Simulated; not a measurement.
# Bi2Ag2K4, a composed functional: a self-consistent calculation at fixed positions

Program: an electronic-structure code (development build), plane waves with its own PAW datasets. The cell is strained, with displaced atoms. It was generated, and needn't be a real material.

## Input

Lengths are in Å, energies in eV and positions fractional. Keys for the starting density, mixing and convergence are left out.

```yaml
crystal:
  lattice:
    - [5.362942, 4.298807, -0.009085]
    - [5.419257, -4.369771, 0.017926]
    - [-0.005299, 0.020403, -6.610369]
  atoms:
    - { symbol: Bi, position: [0.207669, 0.811916, 0.727195] }
    - { symbol: Bi, position: [0.780912, 0.233347, 0.259905] }
    - { symbol: Ag, position: [0.510918, 0.526484, 0.032989] }
    - { symbol: Ag, position: [0.501397, 0.519142, 0.49975] }
    - { symbol: K, position: [0.693127, 0.977787, 0.744227] }
    - { symbol: K, position: [0.307622, 0.024181, 0.242108] }
    - { symbol: K, position: [0.936737, 0.697094, 0.243199] }
    - { symbol: K, position: [0.030765, 0.307619, 0.736091] }
kpoints:
  mp_grid: { grid: [2, 2, 2], shift: [0, 0, 0] }
magnetization:
  spin_polarized: false
scf:
  occupations: { method: fermi_dirac }
hamiltonian:
  pseudopotentials: { kind: paw }
  xc:
    exchange: pbe
    correlation: pbe
    exx: { coeff: 0.275, omega: 0.164 }
basis:
  ecutwfc: 420
```

## Result

The hybrid ran on the mesh above. Its free energy and density were then corrected to a 3×3×3 mesh, by adding the change that a PBE run showed between the two meshes.

- Free energy: -46147.4302 eV per cell, -5768.4288 eV per atom (its zero depends on the PAW datasets)
- Valence electrons: 104
- k-points at the start of the run: 8
- Spin: not polarised

Electrons near each atom are the smooth valence density's integral over a sphere (radii in Å: Bi 1.40, Ag 1.40, K 1.40). The spheres may overlap, only waves up to 11 Å⁻¹ are summed, and the values aren't ionic charges.

| Atom | Electrons |
|---|---|
| Bi 1 | 12.87 |
| Bi 2 | 12.90 |
| Ag 3 | 17.92 |
| Ag 4 | 17.95 |
| K 5 | 7.83 |
| K 6 | 7.82 |
| K 7 | 7.82 |
| K 8 | 7.82 |

Long-wave Fourier components of the smooth valence density, as the integral over the cell of the density times exp(-iG·r), in electrons:

| h k l | d, Å | Re | Im |
|---|---|---|---|
| 0 1 0 | 6.799 | -18.1 | 4.06 |
| 1 0 0 | 6.713 | -19.5 | 3.04 |
| 0 0 1 | 6.610 | -3.31 | -3.70 |
| 1 1 0 | 5.391 | 41.5 | -9.30 |
| 0 1 -1 | 4.753 | 10.7 | -5.62 |
| 0 1 1 | 4.726 | -10.7 | 6.83 |
| 1 0 1 | 4.719 | 13.2 | 5.99 |
| 1 0 -1 | 4.701 | -14.2 | -3.00 |
| 1 -1 0 | 4.334 | 8.10 | -0.32 |
| 1 1 -1 | 4.181 | -1.28 | 1.14 |
| 1 1 1 | 4.175 | -4.07 | -3.28 |
| 1 -1 1 | 3.635 | -12.6 | -3.55 |
| 1 -1 -1 | 3.614 | 15.5 | 1.90 |
| 0 2 0 | 3.400 | 13.4 | -3.26 |

This state isn't known to be the ground state.
